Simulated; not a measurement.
# Be4Ag2, r2SCAN: a self-consistent calculation at fixed positions

Program: an electronic-structure code (development build), plane waves with its own PAW datasets. The cell is a crystal's, with a point defect. It was generated, and needn't be a real material.

## Input

Lengths are in Å, energies in eV and positions fractional. Keys for the starting density, mixing and convergence are left out.

```yaml
crystal:
  lattice:
    - [-0.006057, 3.217943, 3.217559]
    - [3.221525, -0.030971, 3.242473]
    - [3.182936, 3.204268, 0.007618]
  atoms:
    - { symbol: Be, position: [0.98349, 0.989619, 0.013688] }
    - { symbol: Ag, position: [0.228387, 0.265911, 0.297871] }
    - { symbol: Be, position: [0.617924, 0.598819, 0.693966] }
    - { symbol: Be, position: [0.177355, 0.59869, 0.628421] }
    - { symbol: Be, position: [0.703453, 0.600238, 0.131204] }
    - { symbol: Ag, position: [0.659116, 0.100666, 0.62465] }
kpoints:
  mp_grid: { grid: [5, 5, 5], shift: [0.5, 0.0, 0.5] }
magnetization:
  spin_polarized: false
scf:
  occupations: { method: fermi_dirac }
  lower_state_search: "off"
hamiltonian:
  pseudopotentials: { kind: paw }
  xc: r2scan
basis:
  ecutwfc: 500
```

## Result

- Free energy: -15579.4332 eV per cell, -2596.5722 eV per atom (its zero depends on the PAW datasets)
- Energy extrapolated to zero smearing: -15579.4150 eV per cell
- Valence electrons: 46
- k-points at the start of the run: 63
- Spin: not polarised

Electrons near each atom are the smooth valence density's integral over a sphere (radii in Å: Be 1.31, Ag 1.40). The spheres may overlap, only waves up to 11 Å⁻¹ are summed, and the values aren't ionic charges.

| Atom | Electrons |
|---|---|
| Be 1 | 1.68 |
| Ag 2 | 18.37 |
| Be 3 | 2.21 |
| Be 4 | 2.21 |
| Be 5 | 2.25 |
| Ag 6 | 18.70 |

Long-wave Fourier components of the smooth valence density, as its integral over the cell times exp(-iG·r), in electrons:

| h k l | d, Å | Re | Im |
|---|---|---|---|
| 0 1 0 | 3.754 | 8.77 | -21.2 |
| 1 0 0 | 3.715 | -5.50 | -1.36 |
| 1 1 1 | 3.706 | -6.96 | 4.01 |
| 0 0 1 | 3.694 | -13.9 | -2.79 |
| 1 0 1 | 3.226 | -14.9 | -10.1 |
| 1 1 0 | 3.226 | -11.8 | 12.2 |
| 0 1 1 | 3.205 | -13.8 | 17.5 |
| 1 -1 0 | 2.290 | 0.74 | 5.80 |
| 0 1 -1 | 2.287 | 0.27 | 0.61 |
| 1 2 1 | 2.285 | -0.24 | -4.44 |
| 2 1 1 | 2.275 | 19.0 | -3.87 |
| 1 0 -1 | 2.262 | 18.3 | 2.27 |
| 1 1 2 | 2.258 | 17.8 | -5.64 |
| 1 -1 1 | 1.956 | 2.70 | -15.3 |

This state isn't known to be the ground state.
